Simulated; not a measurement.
# Hg8O8, a composed functional: a self-consistent calculation at fixed positions

Program: an electronic-structure code (development build), plane waves with its own PAW datasets. The cell is a slab in vacuum. It was generated, and needn't be a real material.

## Input

Lengths are in Å, energies in eV and positions fractional. Keys for the starting density, mixing and convergence are left out.

```yaml
crystal:
  lattice:
    - [6.648032, 0.0, 0.0]
    - [0.086079, -3.428554, 0.0]
    - [0.0, 0.0, 25.60224782]
  atoms:
    - { symbol: Hg, position: [0.105829, 0.281626, 0.3320021] }
    - { symbol: Hg, position: [0.110853, 0.220508, 0.55483589] }
    - { symbol: Hg, position: [0.38327, 0.713318, 0.44241347] }
    - { symbol: Hg, position: [0.399038, 0.801558, 0.6679979] }
    - { symbol: Hg, position: [0.594784, 0.346564, 0.3337278] }
    - { symbol: Hg, position: [0.623995, 0.251599, 0.54826089] }
    - { symbol: Hg, position: [0.911546, 0.700158, 0.44250287] }
    - { symbol: Hg, position: [0.891638, 0.818338, 0.66032752] }
    - { symbol: O, position: [0.374129, 0.566092, 0.34200592] }
    - { symbol: O, position: [0.382789, 0.628568, 0.54526011] }
    - { symbol: O, position: [0.117491, 0.099088, 0.43944429] }
    - { symbol: O, position: [0.179323, 0.051119, 0.65563626] }
    - { symbol: O, position: [0.817475, 0.947608, 0.33551671] }
    - { symbol: O, position: [0.904032, 0.94774, 0.55282122] }
    - { symbol: O, position: [0.650292, 0.424882, 0.44336526] }
    - { symbol: O, position: [0.675516, 0.360268, 0.65846637] }
kpoints:
  mp_grid: { grid: [3, 5, 1], shift: [0.5, 0.5, 0.0] }
magnetization:
  spin_polarized: false
scf:
  occupations: { method: gaussian, width: 0.0137 }
  lower_state_search: "off"
hamiltonian:
  pseudopotentials: { kind: paw }
  xc: { exchange: rpw86, correlation: pbe }
efield:
  axis: 3
  dipole_correction: true
basis:
  ecutwfc: 420
```

## Result

- Free energy: -115719.0709 eV per cell, -7232.4419 eV per atom (its zero depends on the PAW datasets)
- Energy extrapolated to zero smearing: -115719.0709 eV per cell
- Valence electrons: 208
- k-points at the start of the run: 8
- Spin: not polarised

Electrons near each atom are the smooth valence density's integral over a sphere (radii in Å: Hg 1.40, O 0.95). The spheres may overlap, only waves up to 11 Å⁻¹ are summed, and the values aren't ionic charges.

| Atom | Electrons |
|---|---|
| Hg 1 | 18.49 |
| Hg 2 | 19.24 |
| Hg 3 | 18.61 |
| Hg 4 | 19.11 |
| Hg 5 | 19.57 |
| Hg 6 | 18.61 |
| Hg 7 | 18.82 |
| Hg 8 | 18.56 |
| O 9 | 5.98 |
| O 10 | 5.54 |
| O 11 | 5.61 |
| O 12 | 5.86 |
| O 13 | 5.55 |
| O 14 | 5.90 |
| O 15 | 5.64 |
| O 16 | 5.50 |

Long-wave Fourier components of the smooth valence density, as its integral over the cell times exp(-iG·r), in electrons:

| h k l | d, Å | Re | Im |
|---|---|---|---|
| 0 0 1 | 25.602 | -150 | -2.65 |
| 0 0 2 | 12.801 | 30.7 | 2.47 |
| 0 0 3 | 8.534 | 46.8 | -0.37 |
| 1 0 0 | 6.646 | 1.20 | -0.42 |
| 1 0 1 | 6.433 | -3.15 | 1.33 |
| 1 0 -1 | 6.433 | -1.81 | -0.80 |
| 0 0 4 | 6.401 | -32.8 | -0.44 |
| 1 0 2 | 5.898 | 6.09 | -2.66 |
| 1 0 -2 | 5.898 | 2.40 | 2.42 |
| 1 0 3 | 5.244 | -5.72 | 3.16 |
| 1 0 -3 | 5.244 | -0.12 | -2.61 |
| 0 0 5 | 5.120 | -25.5 | -0.72 |
| 1 0 4 | 4.610 | 0.35 | -0.42 |
| 1 0 -4 | 4.610 | -4.31 | 0.03 |

This state isn't known to be the ground state.
